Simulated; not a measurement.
# GdPd3BPRh2, r2SCAN +U: a self-consistent calculation at fixed positions

Program: an electronic-structure code (development build), plane waves with its own PAW datasets. The cell is a stack of two films. It was generated, and needn't be a real material.

## Input

Lengths are in Å, energies in eV and positions fractional. Keys for the starting density, mixing and convergence are left out.

```yaml
crystal:
  lattice:
    - [4.138523, -0.135373, 0.007057]
    - [-0.135373, 4.206959, 0.044931]
    - [0.01404, 0.08939, 8.138099]
  atoms:
    - { symbol: Gd, position: [0.194857, 0.64347, 0.400071], spin: 7.0 }
    - { symbol: Pd, position: [0.734311, 0.720721, 0.114754], spin: 1.0 }
    - { symbol: Pd, position: [0.731809, 0.203288, 0.395554], spin: 1.0 }
    - { symbol: Pd, position: [0.189573, 0.208191, 0.139428], spin: 1.0 }
    - { symbol: B, position: [0.704338, 0.22804, 0.162628] }
    - { symbol: P, position: [0.959498, 0.194698, 0.838958] }
    - { symbol: Rh, position: [0.918673, 0.707469, 0.709334], spin: 1.0 }
    - { symbol: Rh, position: [0.38817, 0.264774, 0.66472], spin: 1.0 }
kpoints:
  mp_grid: { grid: [4, 4, 3], shift: [0.0, 0.0, 0.5] }
magnetization:
  spin_polarized: true
scf:
  occupations: { method: cold, width: 0.1605 }
hamiltonian:
  pseudopotentials: { kind: paw }
  xc: r2scan
  hubbard:
    projectors: all-electron-ortho-atomic
    sites:
      - { species: Gd, l: f, u_eff: 4.18 }
      - { species: Pd, l: d, u_eff: 3.11 }
      - { species: Rh, l: d, u_eff: 2.75 }
basis:
  ecutwfc: 500
```

## Result

- Free energy: -44044.3817 eV per cell, -5505.5477 eV per atom (its zero depends on the PAW datasets)
- Energy extrapolated to zero smearing: -44044.3846 eV per cell
- Valence electrons: 114
- k-points at the start of the run: 26
- Spin: collinear
- Total spin moment of the cell: about 7.1 μB

Electrons near each atom are the smooth valence density's integral over a sphere (radii in Å: Gd 1.40, Pd 1.40, B 1.15, P 1.39, Rh 1.40). The spheres may overlap, only waves up to 11 Å⁻¹ are summed, and the values aren't ionic charges. The spin moments are the program's own, from other spheres that don't overlap.

| Atom | Electrons | Spin moment, μB |
|---|---|---|
| Gd 1 | 15.76 | 7.01 |
| Pd 2 | 17.43 | -0.01 |
| Pd 3 | 17.70 | -0.01 |
| Pd 4 | 17.63 | -0.01 |
| B 5 | 3.24 | 0.00 |
| P 6 | 4.68 | 0.01 |
| Rh 7 | 16.31 | -0.05 |
| Rh 8 | 16.33 | -0.07 |

Long-wave Fourier components of the smooth valence density, as its integral over the cell times exp(-iG·r), in electrons:

| h k l | d, Å | Re | Im |
|---|---|---|---|
| 0 0 1 | 8.137 | -11.6 | -13.5 |
| 0 1 0 | 4.199 | -6.44 | -8.19 |
| 1 0 0 | 4.132 | 10.3 | 3.21 |
| 0 0 2 | 4.068 | -13.1 | -19.1 |
| 0 1 1 | 3.765 | 1.42 | 2.67 |
| 0 1 -1 | 3.699 | 9.41 | 8.03 |
| 1 0 1 | 3.691 | 5.86 | 4.75 |
| 1 0 -1 | 3.678 | 0.42 | 4.17 |
| 1 -1 0 | 3.046 | 11.2 | -10.8 |
| 0 1 2 | 2.954 | 0.10 | -0.52 |
| 1 0 2 | 2.905 | -8.72 | 4.42 |
| 1 0 -2 | 2.893 | -0.92 | -1.83 |
| 0 1 -2 | 2.891 | 1.16 | 1.52 |
| 1 -1 -1 | 2.864 | 9.05 | -3.28 |

This state isn't known to be the ground state.
